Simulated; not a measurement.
# CuLa, r2SCAN: a self-consistent calculation at fixed positions

Program: an electronic-structure code (development build), plane waves with its own PAW datasets. The cell is a crystal's, with a point defect. It was generated, and needn't be a real material.

## Input

Lengths are in Å, energies in eV and positions fractional. Keys for the starting density, mixing and convergence are left out.

```yaml
crystal:
  lattice:
    - [3.646727, 0.005841, -0.025319]
    - [0.005841, 3.72325, 0.01422]
    - [-0.025319, 0.01422, 3.653716]
  atoms:
    - { symbol: Cu, position: [0.017974, 0.007274, 0.021768] }
    - { symbol: La, position: [0.411549, 0.466016, 0.474346] }
kpoints:
  mp_grid: { grid: [5, 5, 5], shift: [0.0, 0.0, 0.0] }
magnetization:
  spin_polarized: false
scf:
  occupations: { method: fermi_dirac, width: 0.0505 }
  lower_state_search: "off"
hamiltonian:
  pseudopotentials: { kind: paw }
  xc: r2scan
basis:
  ecutwfc: 500
```

## Result

- Free energy: -12895.8960 eV per cell, -6447.9480 eV per atom (its zero depends on the PAW datasets)
- Energy extrapolated to zero smearing: -12895.8848 eV per cell
- Valence electrons: 30
- k-points at the start of the run: 63
- Spin: not polarised

Electrons near each atom are the smooth valence density's integral over a sphere (radii in Å: Cu 1.40, La 1.40). The spheres may overlap, only waves up to 11 Å⁻¹ are summed, and the values aren't ionic charges.

| Atom | Electrons |
|---|---|
| Cu 1 | 18.48 |
| La 2 | 8.22 |

Long-wave Fourier components of the smooth valence density, as its integral over the cell times exp(-iG·r), in electrons:

| h k l | d, Å | Re | Im |
|---|---|---|---|
| 0 1 0 | 3.723 | 10.6 | -1.89 |
| 0 0 1 | 3.653 | 10.5 | -3.03 |
| 1 0 0 | 3.646 | 11.2 | -4.61 |
| 0 1 1 | 2.618 | 16.2 | -1.38 |
| 1 1 0 | 2.609 | 15.5 | -0.08 |
| 1 -1 0 | 2.601 | 16.3 | 0.09 |
| 1 0 -1 | 2.599 | 16.3 | 1.46 |
| 0 1 -1 | 2.598 | 16.5 | 1.39 |
| 1 0 1 | 2.563 | 15.2 | -1.45 |
| 1 -1 -1 | 2.134 | 9.99 | 0.49 |
| 1 1 -1 | 2.128 | 10.3 | -1.34 |
| 1 1 1 | 2.119 | 10.2 | -4.95 |
| 1 -1 1 | 2.104 | 9.92 | -3.26 |
| 0 2 0 | 1.862 | 11.5 | -0.59 |

This state isn't known to be the ground state.
